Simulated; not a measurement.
# CrF6K2Na, r2SCAN: a self-consistent calculation at fixed positions

Program: an electronic-structure code (development build), plane waves with its own PAW datasets. The cell matches entry 1518171 of the Crystallography Open Database, at 1.032 times its volume per atom.

## Input

Lengths are in Å, energies in eV and positions fractional. Keys for the starting density, mixing and convergence are left out.

```yaml
crystal:
  lattice:
    - [0.0, 4.18118422, 4.18118422]
    - [4.18118422, 0.0, 4.18118422]
    - [4.18118422, 4.18118422, 0.0]
  atoms:
    - { symbol: Cr, position: [0.0, 0.0, 0.0] }
    - { symbol: F, position: [0.7707, 0.2293, 0.2293] }
    - { symbol: F, position: [0.2293, 0.7707, 0.2293] }
    - { symbol: F, position: [0.2293, 0.7707, 0.7707] }
    - { symbol: F, position: [0.7707, 0.2293, 0.7707] }
    - { symbol: F, position: [0.2293, 0.2293, 0.7707] }
    - { symbol: F, position: [0.7707, 0.7707, 0.2293] }
    - { symbol: K, position: [0.25, 0.25, 0.25] }
    - { symbol: K, position: [0.75, 0.75, 0.75] }
    - { symbol: Na, position: [0.5, 0.5, 0.5] }
kpoints:
  mp_grid: { grid: [4, 4, 4], shift: [0.0, 0.0, 0.0] }
magnetization:
  spin_polarized: false
scf:
  occupations: { method: fermi_dirac }
  lower_state_search: "off"
hamiltonian:
  pseudopotentials: { kind: paw }
  xc: r2scan
basis:
  ecutwfc: 500
```

## Result

- Free energy: -12826.1235 eV per cell, -1282.6124 eV per atom (its zero depends on the PAW datasets)
- Energy extrapolated to zero smearing: -12825.9188 eV per cell
- Valence electrons: 83
- k-points at the start of the run: 8
- Spin: not polarised

Electrons near each atom are the smooth valence density's integral over a sphere (radii in Å: Cr 1.40, F 0.96, K 1.40, Na 1.40). The spheres may overlap, only waves up to 11 Å⁻¹ are summed, and the values aren't ionic charges.

| Atom | Electrons |
|---|---|
| Cr 1 | 14.29 |
| F 2 | 6.75 |
| F 3 | 6.75 |
| F 4 | 6.75 |
| F 5 | 6.75 |
| F 6 | 6.75 |
| F 7 | 6.75 |
| K 8 | 7.80 |
| K 9 | 7.80 |
| Na 10 | 8.46 |

Long-wave Fourier components of the smooth valence density, as its integral over the cell times exp(-iG·r), in electrons:

| h k l | d, Å | Re | Im |
|---|---|---|---|
| 0 0 1 | 4.828 | 8.78 | 0.00 |
| 0 1 0 | 4.828 | 8.78 | 0.00 |
| 1 0 0 | 4.828 | 8.78 | 0.00 |
| 1 1 1 | 4.828 | 8.78 | 0.00 |
| 0 1 1 | 4.181 | 18.6 | 0.00 |
| 1 0 1 | 4.181 | 18.6 | 0.00 |
| 1 1 0 | 4.181 | 18.6 | 0.00 |
| 0 1 -1 | 2.957 | 15.5 | 0.00 |
| 1 0 -1 | 2.957 | 15.5 | 0.00 |
| 1 1 2 | 2.957 | 15.5 | 0.00 |
| 1 2 1 | 2.957 | 15.5 | 0.00 |
| 1 -1 0 | 2.957 | 15.5 | 0.00 |
| 2 1 1 | 2.957 | 15.5 | 0.00 |
| 0 1 2 | 2.521 | 0.80 | 0.00 |

This state isn't known to be the ground state.
